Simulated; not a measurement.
# Sb4P4S19Se, r2SCAN: a self-consistent calculation at fixed positions

Program: an electronic-structure code (development build), plane waves with its own PAW datasets. The cell is a crystal's, with a point defect. It was generated, and needn't be a real material.

## Input

Lengths are in Å, energies in eV and positions fractional. Keys for the starting density, mixing and convergence are left out.

```yaml
crystal:
  lattice:
    - [8.30001, 9.880673, 0.260584]
    - [4.088814, -4.888606, 0.195287]
    - [3.429994, 0.074727, -7.787913]
  atoms:
    - { symbol: Sb, position: [0.997054, 0.012208, 0.992992] }
    - { symbol: Sb, position: [0.50001, 0.000375, 0.987917] }
    - { symbol: Sb, position: [0.001875, 0.989778, 0.490917] }
    - { symbol: Sb, position: [0.502594, 0.016982, 0.500176] }
    - { symbol: P, position: [0.177336, 0.677363, 0.742325] }
    - { symbol: P, position: [0.673206, 0.656256, 0.743645] }
    - { symbol: P, position: [0.341912, 0.336723, 0.25285] }
    - { symbol: P, position: [0.832489, 0.327405, 0.241059] }
    - { symbol: S, position: [0.429381, 0.316941, 0.388657] }
    - { symbol: Se, position: [0.930316, 0.300377, 0.384523] }
    - { symbol: S, position: [0.338703, 0.129599, 0.130418] }
    - { symbol: S, position: [0.838351, 0.123412, 0.133329] }
    - { symbol: S, position: [0.077496, 0.710718, 0.617587] }
    - { symbol: S, position: [0.566577, 0.667315, 0.633562] }
    - { symbol: S, position: [0.156112, 0.848755, 0.872194] }
    - { symbol: S, position: [0.647749, 0.874361, 0.873165] }
    - { symbol: S, position: [0.318296, 0.748436, 0.605702] }
    - { symbol: S, position: [0.820235, 0.727831, 0.600379] }
    - { symbol: S, position: [0.134199, 0.389602, 0.885419] }
    - { symbol: S, position: [0.623225, 0.373638, 0.906615] }
    - { symbol: S, position: [0.183847, 0.265974, 0.406915] }
    - { symbol: S, position: [0.68486, 0.259781, 0.395227] }
    - { symbol: S, position: [0.362006, 0.637585, 0.103842] }
    - { symbol: S, position: [0.872295, 0.615181, 0.093512] }
    - { symbol: S, position: [0.455194, 0.095437, 0.753564] }
    - { symbol: S, position: [0.954538, 0.109474, 0.745437] }
    - { symbol: S, position: [0.043509, 0.917713, 0.241641] }
    - { symbol: S, position: [0.545731, 0.924159, 0.242885] }
kpoints:
  mp_grid: { grid: [2, 3, 3], shift: [0.0, 0.5, 0.5] }
magnetization:
  spin_polarized: false
scf:
  occupations: { method: fermi_dirac }
  lower_state_search: "off"
hamiltonian:
  pseudopotentials: { kind: paw }
  xc: r2scan
basis:
  ecutwfc: 500
```

## Result

- Free energy: -51706.4601 eV per cell, -1846.6593 eV per atom (its zero depends on the PAW datasets)
- Energy extrapolated to zero smearing: -51706.3699 eV per cell
- Valence electrons: 210
- k-points at the start of the run: 10
- Spin: not polarised

Electrons near each atom are the smooth valence density's integral over a sphere (radii in Å: Sb 1.40, P 1.39, S 1.32, Se 1.40). The spheres may overlap, only waves up to 11 Å⁻¹ are summed, and the values aren't ionic charges.

| Atom | Electrons |
|---|---|
| Sb 1 | 13.31 |
| Sb 2 | 13.52 |
| Sb 3 | 13.48 |
| Sb 4 | 13.36 |
| P 5 | 7.33 |
| P 6 | 6.54 |
| P 7 | 6.48 |
| P 8 | 6.94 |
| S 9 | 5.85 |
| Se 10 | 15.54 |
| S 11 | 5.71 |
| S 12 | 5.94 |
| S 13 | 5.79 |
| S 14 | 5.69 |
| S 15 | 5.93 |
| S 16 | 5.70 |
| S 17 | 5.80 |
| S 18 | 5.68 |
| S 19 | 5.69 |
| S 20 | 5.68 |
| S 21 | 5.48 |
| S 22 | 5.66 |
| S 23 | 5.56 |
| S 24 | 5.67 |
| S 25 | 5.64 |
| S 26 | 5.44 |
| S 27 | 5.58 |
| S 28 | 5.44 |

Long-wave Fourier components of the smooth valence density, as its integral over the cell times exp(-iG·r), in electrons:

| h k l | d, Å | Re | Im |
|---|---|---|---|
| 1 0 0 | 12.131 | 8.28 | 3.59 |
| 0 0 1 | 7.917 | -7.94 | -4.65 |
| 1 0 1 | 7.776 | -3.46 | -9.42 |
| 2 0 0 | 6.066 | 55.3 | 7.22 |
| 0 1 0 | 6.029 | 46.5 | -11.0 |
| 1 -1 0 | 6.012 | -8.46 | 5.28 |
| 1 0 -1 | 5.876 | -10.9 | 4.88 |
| 2 0 1 | 5.706 | 23.6 | -7.66 |
| 0 1 1 | 5.612 | -26.6 | 8.31 |
| 1 -1 -1 | 5.122 | -2.34 | -4.91 |
| 1 1 1 | 5.065 | -6.87 | 2.91 |
| 1 1 0 | 4.942 | 3.56 | -7.33 |
| 2 -1 0 | 4.914 | 32.9 | 6.02 |
| 1 -1 1 | 4.512 | 7.39 | 1.09 |

This state isn't known to be the ground state.
